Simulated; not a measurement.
# Eu2Pt4, PBE: a self-consistent calculation at fixed positions

Program: an electronic-structure code (development build), plane waves with its own PAW datasets. The cell matches entry 1524316 of the Crystallography Open Database, at 1.016 times its volume per atom.

## Input

Lengths are in Å, energies in eV and positions fractional. Keys for the starting density, mixing and convergence are left out.

```yaml
crystal:
  lattice:
    - [0.0, 3.88537643, 3.88537643]
    - [3.88537643, 0.0, 3.88537643]
    - [3.88537643, 3.88537643, 0.0]
  atoms:
    - { symbol: Eu, position: [0.0, 0.0, 0.0] }
    - { symbol: Eu, position: [0.25, 0.25, 0.25] }
    - { symbol: Pt, position: [0.625, 0.625, 0.625] }
    - { symbol: Pt, position: [0.125, 0.625, 0.625] }
    - { symbol: Pt, position: [0.625, 0.625, 0.125] }
    - { symbol: Pt, position: [0.625, 0.125, 0.625] }
kpoints:
  mp_grid: { grid: [4, 4, 4], shift: [0.0, 0.0, 0.0] }
magnetization:
  spin_polarized: true
scf:
  occupations: { method: fermi_dirac }
hamiltonian:
  pseudopotentials: { kind: paw }
  xc: pbe
basis:
  ecutwfc: 420
```

## Result

- Free energy: -67631.1649 eV per cell, -11271.8608 eV per atom (its zero depends on the PAW datasets)
- Energy extrapolated to zero smearing: -67631.0360 eV per cell
- Valence electrons: 106
- k-points at the start of the run: 8
- Spin: collinear
- Total spin moment of the cell: about 13.7 μB

Electrons near each atom are the smooth valence density's integral over a sphere (radii in Å: Eu 1.40, Pt 1.40). The spheres may overlap, only waves up to 11 Å⁻¹ are summed, and the values aren't ionic charges. The spin moments are the program's own, from other spheres that don't overlap.

| Atom | Electrons | Spin moment, μB |
|---|---|---|
| Eu 1 | 14.85 | 6.69 |
| Eu 2 | 14.85 | 6.69 |
| Pt 3 | 17.05 | -0.04 |
| Pt 4 | 17.05 | -0.04 |
| Pt 5 | 17.05 | -0.04 |
| Pt 6 | 17.05 | -0.04 |

Long-wave Fourier components of the smooth valence density, as its integral over the cell times exp(-iG·r), in electrons:

| h k l | d, Å | Re | Im |
|---|---|---|---|
| 0 0 1 | 4.486 | -7.38 | 7.38 |
| 0 1 0 | 4.486 | -7.38 | 7.38 |
| 1 0 0 | 4.486 | -7.38 | 7.38 |
| 1 1 1 | 4.486 | -7.38 | -7.38 |
| 0 1 -1 | 2.747 | 17.7 | 0.00 |
| 1 0 -1 | 2.747 | 17.7 | 0.00 |
| 1 1 2 | 2.747 | 17.7 | 0.00 |
| 1 2 1 | 2.747 | 17.7 | 0.00 |
| 1 -1 0 | 2.747 | 17.7 | 0.00 |
| 2 1 1 | 2.747 | 17.7 | 0.00 |
| 0 1 2 | 2.343 | 19.1 | 19.1 |
| 0 2 1 | 2.343 | 19.1 | 19.1 |
| 1 0 2 | 2.343 | 19.1 | 19.1 |
| 1 1 -1 | 2.343 | 19.1 | -19.1 |

This state isn't known to be the ground state.
